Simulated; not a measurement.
# P8B8, PBE: a self-consistent calculation at fixed positions

Program: an electronic-structure code (development build), plane waves with its own PAW datasets. The cell is strained, with displaced atoms. It was generated, and needn't be a real material.

## Input

Lengths are in Å, energies in eV and positions fractional. Keys for the starting density, mixing and convergence are left out.

```yaml
crystal:
  lattice:
    - [-2.212362, 4.448407, 2.235397]
    - [4.448291, 0.006659, 4.481042]
    - [2.235398, 4.464784, -2.245115]
  atoms:
    - { symbol: P, position: [0.105532, 0.243592, 0.107408] }
    - { symbol: P, position: [0.103905, 0.733757, 0.153317] }
    - { symbol: P, position: [0.664566, 0.72669, 0.641433] }
    - { symbol: P, position: [0.638817, 0.024422, 0.119296] }
    - { symbol: P, position: [0.616225, 0.251455, 0.611391] }
    - { symbol: P, position: [0.613611, 0.528677, 0.156923] }
    - { symbol: P, position: [0.076109, 0.50569, 0.624842] }
    - { symbol: P, position: [0.095498, 0.994897, 0.68273] }
    - { symbol: B, position: [0.975716, 0.972315, 0.005606] }
    - { symbol: B, position: [0.996119, 0.527241, 0.99939] }
    - { symbol: B, position: [0.493975, 0.490324, 0.507492] }
    - { symbol: B, position: [0.515232, 0.758225, 0.003243] }
    - { symbol: B, position: [0.493007, 0.019823, 0.489184] }
    - { symbol: B, position: [0.505931, 0.257233, 0.968316] }
    - { symbol: B, position: [0.975197, 0.235894, 0.516747] }
    - { symbol: B, position: [0.013992, 0.735639, 0.525956] }
kpoints:
  mp_grid: { grid: [4, 3, 4], shift: [0.5, 0.5, 0.0] }
magnetization:
  spin_polarized: false
scf:
  occupations: { method: fermi_dirac }
  lower_state_search: "off"
hamiltonian:
  pseudopotentials: { kind: paw }
  xc: pbe
basis:
  ecutwfc: 420
```

## Result

- Free energy: -7292.8618 eV per cell, -455.8039 eV per atom (its zero depends on the PAW datasets)
- Energy extrapolated to zero smearing: -7292.8591 eV per cell
- Valence electrons: 64
- k-points at the start of the run: 24
- Spin: not polarised

Electrons near each atom are the smooth valence density's integral over a sphere (radii in Å: P 1.39, B 1.15). The spheres may overlap, only waves up to 11 Å⁻¹ are summed, and the values aren't ionic charges.

| Atom | Electrons |
|---|---|
| P 1 | 4.95 |
| P 2 | 5.36 |
| P 3 | 5.27 |
| P 4 | 5.51 |
| P 5 | 5.79 |
| P 6 | 5.36 |
| P 7 | 5.57 |
| P 8 | 5.44 |
| B 9 | 3.88 |
| B 10 | 3.48 |
| B 11 | 3.44 |
| B 12 | 3.37 |
| B 13 | 3.18 |
| B 14 | 3.22 |
| B 15 | 3.29 |
| B 16 | 3.96 |

Long-wave Fourier components of the smooth valence density, as its integral over the cell times exp(-iG·r), in electrons:

| h k l | d, Å | Re | Im |
|---|---|---|---|
| 0 1 0 | 6.314 | -0.85 | 0.74 |
| 0 0 1 | 5.164 | 0.45 | 1.21 |
| 1 0 0 | 5.139 | 2.08 | 3.15 |
| 1 0 1 | 4.457 | 0.20 | 0.93 |
| 0 1 -1 | 4.007 | 1.11 | 0.30 |
| 1 1 0 | 4.000 | 0.09 | 1.93 |
| 0 1 1 | 3.988 | 2.07 | 1.22 |
| 1 -1 0 | 3.972 | 0.34 | -1.78 |
| 1 1 1 | 3.645 | -0.39 | -0.62 |
| 1 -1 1 | 3.637 | 2.53 | 2.46 |
| 0 2 0 | 3.157 | -0.24 | -2.80 |
| 1 0 -1 | 3.156 | 0.41 | -1.24 |
| 1 1 -1 | 2.832 | -0.39 | -0.01 |
| 1 -1 -1 | 2.815 | -0.02 | 0.56 |

This state isn't known to be the ground state.
